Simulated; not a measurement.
# Lu6WSi2, PBE: a self-consistent calculation at fixed positions

Program: an electronic-structure code (development build), plane waves with its own PAW datasets. The cell is a known structure type with other elements put in, at an estimated volume. It was generated, and needn't be a real material.

## Input

Lengths are in Å, energies in eV and positions fractional. Keys for the starting density, mixing and convergence are left out.

```yaml
crystal:
  lattice:
    - [3.781546, 6.549828, 0.0]
    - [-3.781546, 6.549828, 0.0]
    - [0.0, 0.0, 4.063196]
  atoms:
    - { symbol: Lu, position: [0.2407, 0.7593, 0.0] }
    - { symbol: Lu, position: [0.7593, 0.0, 0.0] }
    - { symbol: Lu, position: [0.0, 0.2407, 0.0] }
    - { symbol: W, position: [0.0, 0.0, 0.5] }
    - { symbol: Lu, position: [0.6041, 0.3959, 0.5] }
    - { symbol: Lu, position: [0.3959, 0.0, 0.5] }
    - { symbol: Lu, position: [0.0, 0.6041, 0.5] }
    - { symbol: Si, position: [0.3333, 0.3334, 0.0] }
    - { symbol: Si, position: [0.6667, 0.6666, 0.0] }
kpoints:
  mp_grid: { grid: [3, 3, 5], shift: [0.0, 0.0, 0.5] }
magnetization:
  spin_polarized: false
scf:
  occupations: { method: fermi_dirac }
  lower_state_search: "off"
hamiltonian:
  pseudopotentials: { kind: paw }
  xc: pbe
basis:
  ecutwfc: 420
```

## Result

- Free energy: -100052.9884 eV per cell, -11116.9987 eV per atom (its zero depends on the PAW datasets)
- Energy extrapolated to zero smearing: -100052.8630 eV per cell
- Valence electrons: 172
- k-points at the start of the run: 12
- Spin: not polarised

Electrons near each atom are the smooth valence density's integral over a sphere (radii in Å: Lu 1.40, W 1.40, Si 1.40). The spheres may overlap, only waves up to 11 Å⁻¹ are summed, and the values aren't ionic charges.

| Atom | Electrons |
|---|---|
| Lu 1 | 23.16 |
| Lu 2 | 23.16 |
| Lu 3 | 23.16 |
| W 4 | 12.83 |
| Lu 5 | 22.87 |
| Lu 6 | 22.87 |
| Lu 7 | 22.87 |
| Si 8 | 3.32 |
| Si 9 | 3.32 |

Long-wave Fourier components of the smooth valence density, as its integral over the cell times exp(-iG·r), in electrons:

| h k l | d, Å | Re | Im |
|---|---|---|---|
| 0 1 0 | 6.550 | 21.1 | 0.00 |
| 1 0 0 | 6.550 | 21.1 | 0.00 |
| 1 1 0 | 6.550 | 21.1 | 0.00 |
| 0 0 1 | 4.063 | -5.45 | 0.00 |
| 1 -1 0 | 3.781 | -29.5 | -5.81 |
| 1 2 0 | 3.781 | -29.5 | -5.81 |
| 2 1 0 | 3.781 | -29.5 | 5.81 |
| 0 1 1 | 3.453 | 21.4 | 0.00 |
| 0 1 -1 | 3.453 | 21.4 | 0.00 |
| 1 0 1 | 3.453 | 21.4 | 0.00 |
| 1 0 -1 | 3.453 | 21.4 | 0.00 |
| 1 1 1 | 3.453 | 21.4 | 0.00 |
| 1 1 -1 | 3.453 | 21.4 | 0.00 |
| 0 2 0 | 3.275 | 16.2 | 0.00 |

This state isn't known to be the ground state.
